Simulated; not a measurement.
# YIr2Ga2, PBE: a self-consistent calculation at fixed positions

Program: an electronic-structure code (development build), plane waves with its own PAW datasets. The cell is a known structure type with other elements put in, at an estimated volume. It was generated, and needn't be a real material.

## Input

Lengths are in Å, energies in eV and positions fractional. Keys for the starting density, mixing and convergence are left out.

```yaml
crystal:
  lattice:
    - [0.0, 4.179923, 0.0]
    - [4.179923, 0.0, 0.0]
    - [2.089961, 2.089961, -5.111375]
  atoms:
    - { symbol: "Y", position: [0.0, 0.0, 0.0] }
    - { symbol: Ir, position: [0.75, 0.25, 0.5] }
    - { symbol: Ir, position: [0.25, 0.75, 0.5] }
    - { symbol: Ga, position: [0.375, 0.375, 0.25] }
    - { symbol: Ga, position: [0.625, 0.625, 0.75] }
kpoints:
  mp_grid: { grid: [5, 5, 4], shift: [0.5, 0.5, 0.5] }
magnetization:
  spin_polarized: false
scf:
  occupations: { method: fermi_dirac }
  lower_state_search: "off"
hamiltonian:
  pseudopotentials: { kind: paw }
  xc: pbe
basis:
  ecutwfc: 420
```

## Result

- Free energy: -35288.7357 eV per cell, -7057.7471 eV per atom (its zero depends on the PAW datasets)
- Energy extrapolated to zero smearing: -35288.6973 eV per cell
- Valence electrons: 71
- k-points at the start of the run: 30
- Spin: not polarised

Electrons near each atom are the smooth valence density's integral over a sphere (radii in Å: Y 1.40, Ir 1.40, Ga 1.40). The spheres may overlap, only waves up to 11 Å⁻¹ are summed, and the values aren't ionic charges.

| Atom | Electrons |
|---|---|
| Y 1 | 8.79 |
| Ir 2 | 16.13 |
| Ir 3 | 16.13 |
| Ga 4 | 12.74 |
| Ga 5 | 12.74 |

Long-wave Fourier components of the smooth valence density, as its integral over the cell times exp(-iG·r), in electrons:

| h k l | d, Å | Re | Im |
|---|---|---|---|
| 0 0 1 | 5.111 | -20.0 | 0.00 |
| 0 1 1 | 3.869 | -7.82 | 0.00 |
| 1 0 1 | 3.869 | -7.82 | 0.00 |
| 0 1 0 | 3.869 | -7.82 | 0.00 |
| 1 0 0 | 3.869 | -7.82 | 0.00 |
| 1 -1 0 | 2.956 | 3.54 | 0.00 |
| 1 1 1 | 2.956 | 3.54 | 0.00 |
| 0 1 2 | 2.641 | 16.3 | 0.00 |
| 1 0 2 | 2.641 | 16.3 | 0.00 |
| 0 1 -1 | 2.641 | 16.3 | 0.00 |
| 1 0 -1 | 2.641 | 16.3 | 0.00 |
| 1 1 0 | 2.559 | 20.8 | 0.00 |
| 1 1 2 | 2.559 | 20.8 | 0.00 |
| 1 -1 1 | 2.559 | 20.8 | 0.00 |

This state isn't known to be the ground state.
